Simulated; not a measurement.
# Pt4Ba4, PBEsol: a self-consistent calculation at fixed positions

Program: an electronic-structure code (development build), plane waves with its own PAW datasets. The cell is strained, with displaced atoms. It was generated, and needn't be a real material.

## Input

Lengths are in Å, energies in eV and positions fractional. Keys for the starting density, mixing and convergence are left out.

```yaml
crystal:
  lattice:
    - [7.77517, 4.469031, 0.001376]
    - [-2.601428, 4.48584, 0.009183]
    - [-0.004184, 0.008949, 5.569283]
  atoms:
    - { symbol: Pt, position: [0.993261, 0.008207, 0.012044] }
    - { symbol: Pt, position: [0.505006, 0.484157, 0.979434] }
    - { symbol: Pt, position: [0.995708, 0.983742, 0.495219] }
    - { symbol: Pt, position: [0.511906, 0.497814, 0.522313] }
    - { symbol: Ba, position: [0.167857, 0.488327, 0.258091] }
    - { symbol: Ba, position: [0.649239, 0.021321, 0.239049] }
    - { symbol: Ba, position: [0.330731, 0.008545, 0.743219] }
    - { symbol: Ba, position: [0.846353, 0.491662, 0.749353] }
kpoints:
  mp_grid: { grid: [2, 4, 3], shift: [0.5, 0.5, 0.0] }
magnetization:
  spin_polarized: false
scf:
  occupations: { method: fermi_dirac }
  lower_state_search: "off"
hamiltonian:
  pseudopotentials: { kind: paw }
  xc: pbesol
basis:
  ecutwfc: 420
```

## Result

- Free energy: -72991.2120 eV per cell, -9123.9015 eV per atom (its zero depends on the PAW datasets)
- Energy extrapolated to zero smearing: -72991.1879 eV per cell
- Valence electrons: 112
- k-points at the start of the run: 12
- Spin: not polarised

Electrons near each atom are the smooth valence density's integral over a sphere (radii in Å: Pt 1.40, Ba 1.40). The spheres may overlap, only waves up to 11 Å⁻¹ are summed, and the values aren't ionic charges.

| Atom | Electrons |
|---|---|
| Pt 1 | 16.90 |
| Pt 2 | 16.95 |
| Pt 3 | 16.91 |
| Pt 4 | 16.95 |
| Ba 5 | 7.37 |
| Ba 6 | 7.39 |
| Ba 7 | 7.38 |
| Ba 8 | 7.39 |

Long-wave Fourier components of the smooth valence density, as the integral over the cell of the density times exp(-iG·r), in electrons:

| h k l | d, Å | Re | Im |
|---|---|---|---|
| 1 0 0 | 8.968 | -0.09 | 2.02 |
| 0 0 1 | 5.569 | -0.21 | 2.52 |
| 0 1 0 | 5.186 | -0.06 | -3.05 |
| 1 0 1 | 4.732 | -0.62 | -3.87 |
| 1 0 -1 | 4.731 | -0.16 | 4.70 |
| 1 -1 0 | 4.497 | 44.5 | -3.30 |
| 2 0 0 | 4.484 | 47.3 | -1.21 |
| 1 1 0 | 4.482 | 45.0 | 1.88 |
| 0 1 1 | 3.802 | 0.16 | -7.99 |
| 0 1 -1 | 3.788 | 0.75 | 1.62 |
| 1 -1 -1 | 3.504 | -15.1 | -0.51 |
| 1 1 1 | 3.497 | 15.2 | 2.03 |
| 1 -1 1 | 3.494 | 14.9 | 4.07 |
| 2 0 1 | 3.493 | -15.1 | 2.87 |

This state isn't known to be the ground state.
